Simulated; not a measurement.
# Sb2Cr2F4O4, a composed functional: a self-consistent calculation at fixed positions

Program: an electronic-structure code (development build), plane waves with its own PAW datasets. The cell is a known structure type with other elements put in, at an estimated volume. It was generated, and needn't be a real material.

## Input

Lengths are in Å, energies in eV and positions fractional. Keys for the starting density, mixing and convergence are left out.

```yaml
crystal:
  lattice:
    - [0.0, 4.97664896, 0.0]
    - [5.97584172, -2.48832448, 0.0]
    - [1.32527077, 0.0, -5.35639169]
  atoms:
    - { symbol: Sb, position: [0.18497, 0.0, 0.75] }
    - { symbol: Sb, position: [0.81503, 0.0, 0.25] }
    - { symbol: Cr, position: [0.5, 0.5, 0.0] }
    - { symbol: Cr, position: [0.0, 0.5, 0.5] }
    - { symbol: F, position: [0.7438, 0.3928, 0.8171] }
    - { symbol: F, position: [0.351, 0.6072, 0.6829] }
    - { symbol: F, position: [0.2562, 0.6072, 0.1829] }
    - { symbol: F, position: [0.649, 0.3928, 0.3171] }
    - { symbol: O, position: [0.1858, 0.1958, 0.0325] }
    - { symbol: O, position: [0.99, 0.8042, 0.4675] }
    - { symbol: O, position: [0.8142, 0.8042, 0.9675] }
    - { symbol: O, position: [0.01, 0.1958, 0.5325] }
kpoints:
  mp_grid: { grid: [4, 3, 4], shift: [0.5, 0.0, 0.5] }
magnetization:
  spin_polarized: false
scf:
  occupations: { method: fermi_dirac }
  lower_state_search: "off"
hamiltonian:
  pseudopotentials: { kind: paw }
  xc: { exchange: pbe, correlation: lda }
basis:
  ecutwfc: 420
```

## Result

- Free energy: -25464.0962 eV per cell, -2122.0080 eV per atom (its zero depends on the PAW datasets)
- Energy extrapolated to zero smearing: -25463.8126 eV per cell
- Valence electrons: 110
- k-points at the start of the run: 24
- Spin: not polarised

Electrons near each atom are the smooth valence density's integral over a sphere (radii in Å: Sb 1.40, Cr 1.40, F 0.96, O 0.95). The spheres may overlap, only waves up to 11 Å⁻¹ are summed, and the values aren't ionic charges.

| Atom | Electrons |
|---|---|
| Sb 1 | 13.25 |
| Sb 2 | 13.25 |
| Cr 3 | 13.86 |
| Cr 4 | 13.86 |
| F 5 | 6.74 |
| F 6 | 6.74 |
| F 7 | 6.74 |
| F 8 | 6.74 |
| O 9 | 5.77 |
| O 10 | 5.77 |
| O 11 | 5.77 |
| O 12 | 5.77 |

Long-wave Fourier components of the smooth valence density, as its integral over the cell times exp(-iG·r), in electrons:

| h k l | d, Å | Re | Im |
|---|---|---|---|
| 0 1 0 | 5.801 | -12.5 | 0.00 |
| 1 0 0 | 4.574 | 15.8 | 0.00 |
| 1 -1 0 | 4.574 | 15.8 | 0.00 |
| 1 0 1 | 3.653 | -9.20 | 0.00 |
| 1 -1 -1 | 3.653 | 9.19 | 0.00 |
| 1 0 -1 | 3.326 | -36.4 | 0.00 |
| 1 -1 1 | 3.326 | 36.4 | 0.00 |
| 1 1 0 | 3.054 | 20.5 | 0.00 |
| 1 -2 0 | 3.054 | 20.5 | 0.00 |
| 0 2 0 | 2.901 | 26.4 | 0.00 |
| 1 1 1 | 2.900 | 29.2 | 0.00 |
| 1 -2 -1 | 2.900 | -29.2 | 0.00 |
| 0 1 2 | 2.690 | -14.3 | 0.00 |
| 0 0 2 | 2.678 | 2.76 | 0.00 |

This state isn't known to be the ground state.
